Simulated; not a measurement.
# GaF, a composed functional: a self-consistent calculation at fixed positions

Program: an electronic-structure code (development build), plane waves with its own PAW datasets. The cell is a known structure type with other elements put in, at an estimated volume. It was generated, and needn't be a real material.

## Input

Lengths are in Å, energies in eV and positions fractional. Keys for the starting density, mixing and convergence are left out.

```yaml
crystal:
  lattice:
    - [0.0, 2.530001, 2.530001]
    - [2.530001, 0.0, 2.530001]
    - [2.530001, 2.530001, 0.0]
  atoms:
    - { symbol: Ga, position: [0.0, 0.0, 0.0] }
    - { symbol: F, position: [0.25, 0.25, 0.25] }
kpoints:
  mp_grid: { grid: [6, 6, 6], shift: [0.0, 0.0, 0.0] }
magnetization:
  spin_polarized: false
scf:
  occupations: { method: methfessel_paxton, width: 0.1297 }
  lower_state_search: "off"
hamiltonian:
  pseudopotentials: { kind: paw }
  xc: { exchange: pbe, correlation: lda }
basis:
  ecutwfc: 420
```

## Result

- Free energy: -4634.9143 eV per cell, -2317.4572 eV per atom (its zero depends on the PAW datasets)
- Energy extrapolated to zero smearing: -4634.9143 eV per cell
- Valence electrons: 20
- k-points at the start of the run: 16
- Spin: not polarised

Electrons near each atom are the smooth valence density's integral over a sphere (radii in Å: Ga 1.40, F 0.96). The spheres may overlap, only waves up to 11 Å⁻¹ are summed, and the values aren't ionic charges.

| Atom | Electrons |
|---|---|
| Ga 1 | 11.85 |
| F 2 | 6.75 |

Long-wave Fourier components of the smooth valence density, as its integral over the cell times exp(-iG·r), in electrons:

| h k l | d, Å | Re | Im |
|---|---|---|---|
| 0 0 1 | 2.921 | 8.97 | -5.43 |
| 0 1 0 | 2.921 | 8.97 | -5.43 |
| 1 0 0 | 2.921 | 8.97 | -5.43 |
| 1 1 1 | 2.921 | 8.97 | 5.43 |
| 0 1 1 | 2.530 | 3.31 | 0.00 |
| 1 0 1 | 2.530 | 3.31 | 0.00 |
| 1 1 0 | 2.530 | 3.31 | 0.00 |
| 0 1 -1 | 1.789 | 9.88 | 0.00 |
| 1 0 -1 | 1.789 | 9.88 | 0.00 |
| 1 1 2 | 1.789 | 9.88 | 0.00 |
| 1 -1 0 | 1.789 | 9.88 | 0.00 |
| 1 2 1 | 1.789 | 9.88 | 0.00 |
| 2 1 1 | 1.789 | 9.88 | 0.00 |
| 0 1 2 | 1.526 | 5.48 | 2.75 |

This state isn't known to be the ground state.
